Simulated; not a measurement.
# La2Fe2O6, r2SCAN: a self-consistent calculation at fixed positions

Program: an electronic-structure code (development build), plane waves with its own PAW datasets. The cell is strained, with displaced atoms. It was generated, and needn't be a real material.

## Input

Lengths are in Å, energies in eV and positions fractional. Keys for the starting density, mixing and convergence are left out.

```yaml
crystal:
  lattice:
    - [2.809543, 1.605614, 4.54244]
    - [-2.800519, 1.605843, 4.536789]
    - [0.004711, -3.220999, 4.543014]
  atoms:
    - { symbol: La, position: [0.254446, 0.242636, 0.256908] }
    - { symbol: La, position: [0.748784, 0.756319, 0.750507] }
    - { symbol: Fe, position: [0.999187, 0.004549, 0.996296] }
    - { symbol: Fe, position: [0.490622, 0.500294, 0.499752] }
    - { symbol: O, position: [0.305477, 0.200081, 0.75251] }
    - { symbol: O, position: [0.73449, 0.316085, 0.186862] }
    - { symbol: O, position: [0.18756, 0.742978, 0.301097] }
    - { symbol: O, position: [0.69949, 0.807534, 0.244542] }
    - { symbol: O, position: [0.245399, 0.693999, 0.807252] }
    - { symbol: O, position: [0.798288, 0.260971, 0.705661] }
kpoints:
  mp_grid: { grid: [4, 4, 4], shift: [0.5, 0.0, 0.5] }
magnetization:
  spin_polarized: false
scf:
  occupations: { method: fermi_dirac }
  lower_state_search: "off"
hamiltonian:
  pseudopotentials: { kind: paw }
  xc: r2scan
basis:
  ecutwfc: 500
```

## Result

- Free energy: -24921.4302 eV per cell, -2492.1430 eV per atom (its zero depends on the PAW datasets)
- Energy extrapolated to zero smearing: -24921.2457 eV per cell
- Valence electrons: 90
- k-points at the start of the run: 32
- Spin: not polarised

Electrons near each atom are the smooth valence density's integral over a sphere (radii in Å: La 1.40, Fe 1.40, O 0.95). The spheres may overlap, only waves up to 11 Å⁻¹ are summed, and the values aren't ionic charges.

| Atom | Electrons |
|---|---|
| La 1 | 8.07 |
| La 2 | 8.09 |
| Fe 3 | 16.27 |
| Fe 4 | 16.16 |
| O 5 | 5.70 |
| O 6 | 5.69 |
| O 7 | 5.69 |
| O 8 | 5.69 |
| O 9 | 5.68 |
| O 10 | 5.68 |

Long-wave Fourier components of the smooth valence density, as the integral over the cell of the density times exp(-iG·r), in electrons:

| h k l | d, Å | Re | Im |
|---|---|---|---|
| 1 0 0 | 4.571 | -0.44 | -0.50 |
| 0 1 0 | 4.566 | -0.52 | -0.29 |
| 0 0 1 | 4.552 | 0.80 | 0.45 |
| 1 1 1 | 4.541 | 1.18 | -0.74 |
| 1 0 1 | 3.956 | 22.8 | 2.01 |
| 0 1 1 | 3.949 | 23.5 | -0.18 |
| 1 1 0 | 3.936 | 22.8 | 1.53 |
| 1 -1 0 | 2.805 | 19.4 | -0.24 |
| 0 1 -1 | 2.791 | 18.7 | -0.54 |
| 1 0 -1 | 2.791 | 19.2 | 0.80 |
| 2 1 1 | 2.788 | 21.3 | 1.96 |
| 1 1 2 | 2.784 | 20.8 | -0.10 |
| 1 2 1 | 2.784 | 20.8 | 0.40 |
| 1 -1 1 | 2.389 | -0.83 | -0.55 |

This state isn't known to be the ground state. Spin polarisation was switched off, and a magnetic state may lie much lower.
